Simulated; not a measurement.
# Au4Se8Na4, PBE: a self-consistent calculation at fixed positions

Program: an electronic-structure code (development build), plane waves with its own PAW datasets. The cell is strained, with displaced atoms. It was generated, and needn't be a real material.

## Input

Lengths are in Å, energies in eV and positions fractional. Keys for the starting density, mixing and convergence are left out.

```yaml
crystal:
  lattice:
    - [6.996471, -0.021905, -0.003082]
    - [-0.026238, 8.471653, -0.070632]
    - [-1.770602, -0.049189, 6.450888]
  atoms:
    - { symbol: Au, position: [0.219526, 0.631893, 0.010536] }
    - { symbol: Au, position: [0.780316, 0.133359, 0.491559] }
    - { symbol: Au, position: [0.784248, 0.367538, 0.991052] }
    - { symbol: Au, position: [0.219456, 0.875498, 0.506684] }
    - { symbol: Se, position: [0.416932, 0.829549, 0.251873] }
    - { symbol: Se, position: [0.586106, 0.330426, 0.249945] }
    - { symbol: Se, position: [0.582266, 0.173221, 0.748239] }
    - { symbol: Se, position: [0.416719, 0.666346, 0.748519] }
    - { symbol: Na, position: [0.271242, 0.365625, 0.486583] }
    - { symbol: Na, position: [0.726748, 0.8692, 0.009953] }
    - { symbol: Na, position: [0.724808, 0.636178, 0.516221] }
    - { symbol: Na, position: [0.274076, 0.1392, 0.98184] }
    - { symbol: Se, position: [0.978459, 0.572666, 0.210171] }
    - { symbol: Se, position: [0.026264, 0.078882, 0.284467] }
    - { symbol: Se, position: [0.018133, 0.424286, 0.791252] }
    - { symbol: Se, position: [0.986442, 0.925727, 0.706323] }
kpoints:
  mp_grid: { grid: [3, 2, 3], shift: [0.5, 0.5, 0.0] }
magnetization:
  spin_polarized: false
scf:
  occupations: { method: fermi_dirac }
  lower_state_search: "off"
hamiltonian:
  pseudopotentials: { kind: paw }
  xc: pbe
basis:
  ecutwfc: 420
```

## Result

- Free energy: -102303.5794 eV per cell, -6393.9737 eV per atom (its zero depends on the PAW datasets)
- Energy extrapolated to zero smearing: -102303.5763 eV per cell
- Valence electrons: 240
- k-points at the start of the run: 9
- Spin: not polarised

Electrons near each atom are the smooth valence density's integral over a sphere (radii in Å: Au 1.40, Se 1.40, Na 1.40). The spheres may overlap, only waves up to 11 Å⁻¹ are summed, and the values aren't ionic charges.

| Atom | Electrons |
|---|---|
| Au 1 | 17.99 |
| Au 2 | 17.95 |
| Au 3 | 18.04 |
| Au 4 | 17.99 |
| Se 5 | 15.10 |
| Se 6 | 15.07 |
| Se 7 | 15.10 |
| Se 8 | 15.03 |
| Na 9 | 8.26 |
| Na 10 | 8.24 |
| Na 11 | 8.25 |
| Na 12 | 8.26 |
| Se 13 | 15.11 |
| Se 14 | 15.06 |
| Se 15 | 15.12 |
| Se 16 | 15.11 |

Long-wave Fourier components of the smooth valence density, as the integral over the cell of the density times exp(-iG·r), in electrons:

| h k l | d, Å | Re | Im |
|---|---|---|---|
| 0 1 0 | 8.471 | -0.31 | -1.87 |
| 1 0 0 | 6.746 | 15.9 | -0.80 |
| 0 0 1 | 6.449 | -0.24 | -0.03 |
| 1 0 -1 | 5.437 | 1.19 | 0.67 |
| 1 -1 0 | 5.304 | -43.8 | -0.61 |
| 1 1 0 | 5.250 | 43.7 | -2.35 |
| 0 1 -1 | 5.173 | -35.1 | -0.11 |
| 0 1 1 | 5.090 | -34.4 | -0.37 |
| 1 1 -1 | 4.588 | -7.07 | 0.37 |
| 1 -1 -1 | 4.564 | -8.80 | 0.29 |
| 0 2 0 | 4.235 | -5.32 | 0.03 |
| 1 0 1 | 4.145 | 0.69 | -0.04 |
| 1 -1 1 | 3.749 | -33.7 | 1.95 |
| 1 1 1 | 3.698 | -34.5 | 0.97 |

This state isn't known to be the ground state.
